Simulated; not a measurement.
# P8Pa6, a composed functional: a self-consistent calculation at fixed positions

Program: an electronic-structure code (development build), plane waves with its own PAW datasets. The cell is strained, with displaced atoms. It was generated, and needn't be a real material.

## Input

Lengths are in Å, energies in eV and positions fractional. Keys for the starting density, mixing and convergence are left out.

```yaml
crystal:
  lattice:
    - [-3.992029, 4.056646, 4.091221]
    - [3.993956, -4.035892, 4.072394]
    - [4.058426, 4.102288, -4.070468]
  atoms:
    - { symbol: P, position: [0.163687, 0.140727, 0.146829] }
    - { symbol: P, position: [0.817362, 0.485138, 0.965937] }
    - { symbol: P, position: [0.530016, 0.022825, 0.352348] }
    - { symbol: P, position: [0.031091, 0.895716, 0.502158] }
    - { symbol: P, position: [0.311143, 0.456947, 0.958226] }
    - { symbol: P, position: [0.648065, 0.70785, 0.678122] }
    - { symbol: P, position: [0.012904, 0.357838, 0.532627] }
    - { symbol: P, position: [0.520142, 0.018473, 0.856476] }
    - { symbol: Pa, position: [0.265292, 0.646729, 0.394411] }
    - { symbol: Pa, position: [0.412167, 0.280709, 0.665819] }
    - { symbol: Pa, position: [0.776238, 0.896619, 0.122321] }
    - { symbol: Pa, position: [0.150878, 0.763647, 0.897228] }
    - { symbol: Pa, position: [0.6326, 0.385416, 0.243725] }
    - { symbol: Pa, position: [0.910239, 0.115869, 0.793309] }
kpoints:
  mp_grid: { grid: [3, 3, 3], shift: [0.5, 0.5, 0.5] }
magnetization:
  spin_polarized: false
scf:
  occupations: { method: cold, width: 0.1236 }
  lower_state_search: "off"
hamiltonian:
  pseudopotentials: { kind: paw }
  xc: { exchange: rpw86, correlation: pbe }
basis:
  ecutwfc: 420
```

## Result

- Free energy: -88637.5478 eV per cell, -6331.2534 eV per atom (its zero depends on the PAW datasets)
- Energy extrapolated to zero smearing: -88637.5407 eV per cell
- Valence electrons: 118
- k-points at the start of the run: 14
- Spin: not polarised

Electrons near each atom are the smooth valence density's integral over a sphere (radii in Å: P 1.39, Pa 1.40). The spheres may overlap, only waves up to 11 Å⁻¹ are summed, and the values aren't ionic charges.

| Atom | Electrons |
|---|---|
| P 1 | 5.20 |
| P 2 | 5.05 |
| P 3 | 4.78 |
| P 4 | 4.94 |
| P 5 | 5.13 |
| P 6 | 5.17 |
| P 7 | 4.81 |
| P 8 | 5.06 |
| Pa 9 | 9.78 |
| Pa 10 | 10.04 |
| Pa 11 | 9.91 |
| Pa 12 | 9.85 |
| Pa 13 | 9.77 |
| Pa 14 | 10.09 |

Long-wave Fourier components of the smooth valence density, as the integral over the cell of the density times exp(-iG·r), in electrons:

| h k l | d, Å | Re | Im |
|---|---|---|---|
| 1 0 0 | 5.785 | -0.44 | -0.80 |
| 0 0 1 | 5.778 | 5.80 | 4.24 |
| 0 1 -1 | 5.756 | 1.18 | -1.70 |
| 0 1 0 | 5.734 | 3.05 | -1.49 |
| 1 0 -1 | 5.731 | 0.18 | 2.70 |
| 1 -1 0 | 5.684 | 2.52 | 0.50 |
| 1 1 -1 | 4.082 | 0.72 | 2.49 |
| 1 -1 1 | 4.079 | 0.39 | 1.42 |
| 1 -1 -1 | 4.026 | 4.00 | -3.45 |
| 1 0 1 | 3.348 | 8.15 | 9.96 |
| 1 1 0 | 3.340 | 9.64 | 11.3 |
| 0 1 -2 | 3.336 | 5.08 | 12.6 |
| 1 1 -2 | 3.328 | -3.27 | -12.6 |
| 0 1 1 | 3.323 | 7.73 | 5.81 |

This state isn't known to be the ground state.
